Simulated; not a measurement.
# Au3Ga3Mg3, BLYP: a self-consistent calculation at fixed positions

Program: an electronic-structure code (development build), plane waves with its own PAW datasets. The cell is strained, with displaced atoms. It was generated, and needn't be a real material.

## Input

Lengths are in Å, energies in eV and positions fractional. Keys for the starting density, mixing and convergence are left out.

```yaml
crystal:
  lattice:
    - [7.548085, 0.007832, -0.016428]
    - [-3.76726, 6.522052, 0.003752]
    - [-0.007522, -0.002359, 3.461043]
  atoms:
    - { symbol: Au, position: [0.999302, 0.999445, 0.009695] }
    - { symbol: Au, position: [0.328426, 0.659336, 0.504147] }
    - { symbol: Au, position: [0.669192, 0.333923, 0.489808] }
    - { symbol: Ga, position: [0.276616, 0.993176, 0.518511] }
    - { symbol: Ga, position: [0.707114, 0.706163, 0.49766] }
    - { symbol: Ga, position: [0.994412, 0.284647, 0.516382] }
    - { symbol: Mg, position: [0.624156, 0.002613, 0.999221] }
    - { symbol: Mg, position: [0.377136, 0.389867, 0.005467] }
    - { symbol: Mg, position: [0.006458, 0.622291, 0.980698] }
kpoints:
  mp_grid: { grid: [3, 3, 5], shift: [0.5, 0.0, 0.5] }
magnetization:
  spin_polarized: false
scf:
  occupations: { method: fermi_dirac }
  lower_state_search: "off"
hamiltonian:
  pseudopotentials: { kind: paw }
  xc: blyp
basis:
  ecutwfc: 420
```

## Result

- Free energy: -56691.0426 eV per cell, -6299.0047 eV per atom (its zero depends on the PAW datasets)
- Energy extrapolated to zero smearing: -56690.9958 eV per cell
- Valence electrons: 126
- k-points at the start of the run: 23
- Spin: not polarised

Electrons near each atom are the smooth valence density's integral over a sphere (radii in Å: Au 1.40, Ga 1.40, Mg 1.40). The spheres may overlap, only waves up to 11 Å⁻¹ are summed, and the values aren't ionic charges.

| Atom | Electrons |
|---|---|
| Au 1 | 17.91 |
| Au 2 | 17.99 |
| Au 3 | 17.96 |
| Ga 4 | 11.96 |
| Ga 5 | 11.99 |
| Ga 6 | 12.01 |
| Mg 7 | 8.89 |
| Mg 8 | 8.91 |
| Mg 9 | 8.91 |

Long-wave Fourier components of the smooth valence density, as its integral over the cell times exp(-iG·r), in electrons:

| h k l | d, Å | Re | Im |
|---|---|---|---|
| 1 0 0 | 6.540 | 3.54 | -0.20 |
| 1 -1 0 | 6.528 | 2.19 | 1.02 |
| 0 1 0 | 6.526 | 0.90 | 0.39 |
| 2 -1 0 | 3.774 | 15.8 | 4.63 |
| 1 1 0 | 3.773 | 19.9 | -5.49 |
| 1 -2 0 | 3.766 | 15.7 | -7.69 |
| 0 0 1 | 3.461 | -19.9 | 1.39 |
| 2 0 0 | 3.270 | -1.13 | -1.79 |
| 2 -2 0 | 3.264 | 0.80 | 0.68 |
| 0 2 0 | 3.263 | 2.76 | -0.93 |
| 1 0 -1 | 3.065 | 13.1 | -1.60 |
| 1 -1 -1 | 3.062 | 15.7 | 2.76 |
| 0 1 -1 | 3.059 | 16.9 | 0.25 |
| 0 1 1 | 3.056 | 15.6 | 0.23 |

This state isn't known to be the ground state.
